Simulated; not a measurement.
# As2EuMn2, PBE +U: a self-consistent calculation at fixed positions

Program: an electronic-structure code (development build), plane waves with its own PAW datasets. The cell is strained, with displaced atoms. It was generated, and needn't be a real material.

## Input

Lengths are in Å, energies in eV and positions fractional. Keys for the starting density, mixing and convergence are left out.

```yaml
crystal:
  lattice:
    - [2.139334, 3.497568, -0.04582]
    - [-2.153821, 3.505932, 0.03616]
    - [-0.138163, -0.0094, 6.764792]
  atoms:
    - { symbol: As, position: [0.314721, 0.313731, 0.243313] }
    - { symbol: As, position: [0.717344, 0.629114, 0.695807] }
    - { symbol: Eu, position: [0.018565, 0.908661, 0.964842] }
    - { symbol: Mn, position: [0.363456, 0.25824, 0.59622] }
    - { symbol: Mn, position: [0.686788, 0.636663, 0.38124] }
kpoints:
  mp_grid: { grid: [5, 5, 3], shift: [0.0, 0.5, 0.0] }
magnetization:
  spin_polarized: true
scf:
  occupations: { method: fermi_dirac }
hamiltonian:
  pseudopotentials: { kind: paw }
  xc: pbe
  hubbard:
    projectors: all-electron-ortho-atomic
    sites:
      - { species: Eu, l: f, u: 4.53, j: 0.42 }
      - { species: Mn, l: d, u: 4.33, j: 0.9 }
basis:
  ecutwfc: 420
```

## Result

- Free energy: -26275.1706 eV per cell, -5255.0341 eV per atom (its zero depends on the PAW datasets)
- Energy extrapolated to zero smearing: -26275.1624 eV per cell
- Valence electrons: 77
- k-points at the start of the run: 38
- Spin: collinear
- Total spin moment of the cell: about 7.0 μB

Electrons near each atom are the smooth valence density's integral over a sphere (radii in Å: As 1.40, Eu 1.40, Mn 1.40). The spheres may overlap, only waves up to 11 Å⁻¹ are summed, and the values aren't ionic charges. The spin moments are the program's own, from other spheres that don't overlap.

| Atom | Electrons | Spin moment, μB |
|---|---|---|
| As 1 | 14.40 | -0.04 |
| As 2 | 14.72 | -0.02 |
| Eu 3 | 14.95 | 6.77 |
| Mn 4 | 14.40 | -3.92 |
| Mn 5 | 14.54 | 3.64 |

Long-wave Fourier components of the smooth valence density, as its integral over the cell times exp(-iG·r), in electrons:

| h k l | d, Å | Re | Im |
|---|---|---|---|
| 0 0 1 | 6.761 | -10.9 | 0.94 |
| 0 1 0 | 3.665 | -10.8 | 1.21 |
| 1 0 0 | 3.652 | -7.45 | 1.28 |
| 1 1 0 | 3.502 | -17.3 | 1.48 |
| 0 0 2 | 3.381 | -4.80 | -2.47 |
| 0 1 1 | 3.267 | 9.84 | 9.06 |
| 1 0 -1 | 3.261 | 27.7 | -8.98 |
| 0 1 -1 | 3.180 | 22.8 | 1.72 |
| 1 0 1 | 3.167 | 11.4 | -2.41 |
| 1 1 -1 | 3.113 | 16.3 | 6.04 |
| 1 1 1 | 3.106 | 24.2 | 10.8 |
| 0 1 2 | 2.526 | -0.23 | 6.08 |
| 1 0 -2 | 2.525 | 19.6 | -8.35 |
| 0 1 -2 | 2.446 | 27.1 | 2.81 |

This state isn't known to be the ground state.
